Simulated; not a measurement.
# Pr2Se3Te4, r2SCAN: a self-consistent calculation at fixed positions

Program: an electronic-structure code (development build), plane waves with its own PAW datasets. The cell is a crystal's, with a point defect. It was generated, and needn't be a real material.

## Input

Lengths are in Å, energies in eV and positions fractional. Keys for the starting density, mixing and convergence are left out.

```yaml
crystal:
  lattice:
    - [4.439832, 0.08257, -0.065499]
    - [1.977416, -12.734893, -0.058995]
    - [0.065653, -0.008957, -4.487419]
  atoms:
    - { symbol: Pr, position: [0.163532, 0.643694, 0.750483] }
    - { symbol: Pr, position: [0.822784, 0.356256, 0.253715] }
    - { symbol: Se, position: [0.295554, 0.406321, 0.751523] }
    - { symbol: Se, position: [0.699217, 0.591766, 0.238788] }
    - { symbol: Te, position: [0.920542, 0.14288, 0.742491] }
    - { symbol: Te, position: [0.061999, 0.857516, 0.251207] }
    - { symbol: Te, position: [0.583715, 0.85166, 0.745676] }
    - { symbol: Te, position: [0.420497, 0.143655, 0.256004] }
    - { symbol: Se, position: [0.990203, 0.037807, 0.325424] }
kpoints:
  mp_grid: { grid: [4, 2, 4], shift: [0.0, 0.0, 0.5] }
magnetization:
  spin_polarized: false
scf:
  occupations: { method: fermi_dirac }
  lower_state_search: standard
hamiltonian:
  pseudopotentials: { kind: paw }
  xc: r2scan
basis:
  ecutwfc: 500
```

## Result

- Free energy: -58313.0576 eV per cell, -6479.2286 eV per atom (its zero depends on the PAW datasets)
- Energy extrapolated to zero smearing: -58312.6795 eV per cell
- Valence electrons: 138
- k-points at the start of the run: 16
- Spin: not polarised

Electrons near each atom are the smooth valence density's integral over a sphere (radii in Å: Pr 1.40, Se 1.40, Te 1.40). The spheres may overlap, only waves up to 11 Å⁻¹ are summed, and the values aren't ionic charges.

| Atom | Electrons |
|---|---|
| Pr 1 | 10.28 |
| Pr 2 | 10.29 |
| Se 3 | 15.05 |
| Se 4 | 15.05 |
| Te 5 | 14.29 |
| Te 6 | 14.20 |
| Te 7 | 14.08 |
| Te 8 | 14.19 |
| Se 9 | 15.62 |

Long-wave Fourier components of the smooth valence density, as its integral over the cell times exp(-iG·r), in electrons:

| h k l | d, Å | Re | Im |
|---|---|---|---|
| 0 1 0 | 12.769 | 11.9 | -3.57 |
| 0 2 0 | 6.385 | 6.13 | -6.65 |
| 0 0 1 | 4.486 | -6.53 | -11.5 |
| 1 0 0 | 4.399 | 13.7 | 2.55 |
| 1 1 0 | 4.343 | 11.3 | -1.09 |
| 0 3 0 | 4.256 | -14.5 | -9.24 |
| 0 1 1 | 4.239 | -8.64 | -8.85 |
| 0 1 -1 | 4.226 | -6.03 | 13.7 |
| 1 -1 0 | 3.996 | 18.7 | 3.73 |
| 1 2 0 | 3.875 | 15.5 | -4.96 |
| 0 2 1 | 3.679 | -17.7 | -8.38 |
| 0 2 -1 | 3.662 | 9.44 | 12.7 |
| 1 -2 0 | 3.413 | -2.07 | 4.96 |
| 1 3 0 | 3.288 | -3.83 | -7.51 |

This state isn't known to be the ground state.
